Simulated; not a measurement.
# S2LiCr, a composed functional: a self-consistent calculation at fixed positions

Program: an electronic-structure code (development build), plane waves with its own PAW datasets. The cell is a known structure type with other elements put in, then strained and with its atoms displaced. It was generated, and needn't be a real material.

## Input

Lengths are in Å, energies in eV and positions fractional. Keys for the starting density, mixing and convergence are left out.

```yaml
crystal:
  lattice:
    - [3.411396, -0.038985, 0.014082]
    - [-1.73946, 2.981782, -0.011055]
    - [0.025571, -0.008416, 5.980058]
  atoms:
    - { symbol: S, position: [0.3317, 0.68375, 0.229475] }
    - { symbol: S, position: [0.637772, 0.292302, 0.784371] }
    - { symbol: Li, position: [0.014619, 0.008588, 0.504035] }
    - { symbol: Cr, position: [0.022646, 0.028193, 0.998479], spin: 3.0 }
kpoints:
  mp_grid: { grid: [4, 4, 2], shift: [0, 0, 0] }
magnetization:
  spin_polarized: true
scf:
  occupations: { method: fermi_dirac }
hamiltonian:
  pseudopotentials: { kind: paw }
  xc: { preset: r2scan0, exx: 0.134 }
basis:
  ecutwfc: 500
```

## Result

The hybrid ran on the mesh above. Its free energy and density were then corrected to a 6×6×3 mesh, by adding the change that an r2SCAN run showed between the two meshes.

- Free energy: -5403.4136 eV per cell, -1350.8534 eV per atom (its zero depends on the PAW datasets)
- Valence electrons: 29
- k-points at the start of the run: 20
- Spin: collinear
- Total spin moment of the cell: about 3.0 μB

Electrons near each atom are the smooth valence density's integral over a sphere (radii in Å: S 1.32, Li 1.40, Cr 1.40). The spheres may overlap, only waves up to 11 Å⁻¹ are summed, and the values aren't ionic charges. The spin moments are the program's own, from other spheres that don't overlap.

| Atom | Electrons | Spin moment, μB |
|---|---|---|
| S 1 | 5.53 | -0.04 |
| S 2 | 5.60 | -0.04 |
| Li 3 | 2.79 | 0.00 |
| Cr 4 | 13.56 | 2.65 |

Long-wave Fourier components of the smooth valence density, as the integral over the cell of the density times exp(-iG·r), in electrons:

| h k l | d, Å | Re | Im |
|---|---|---|---|
| 0 0 1 | 5.980 | 11.6 | 0.09 |
| 0 0 2 | 2.990 | 6.15 | 0.53 |
| 1 -1 0 | 2.985 | 8.04 | 0.18 |
| 0 1 0 | 2.962 | 9.21 | -1.87 |
| 1 0 0 | 2.927 | 7.97 | -1.76 |
| 1 -1 1 | 2.680 | 9.91 | 0.43 |
| 1 -1 -1 | 2.662 | 3.04 | -0.01 |
| 0 1 -1 | 2.657 | 2.57 | -2.07 |
| 0 1 1 | 2.651 | 10.4 | -1.18 |
| 1 0 1 | 2.635 | 3.00 | -1.15 |
| 1 0 -1 | 2.623 | 9.53 | -0.76 |
| 1 -1 2 | 2.122 | 10.2 | 0.14 |
| 0 1 -2 | 2.107 | 8.30 | -1.40 |
| 1 -1 -2 | 2.103 | 8.99 | 0.19 |

This state isn't known to be the ground state. The atoms' spin moments are those before the correction to the finer mesh. A hybrid can settle in a wrong state on a partly filled d or f shell, so these values are doubtful.
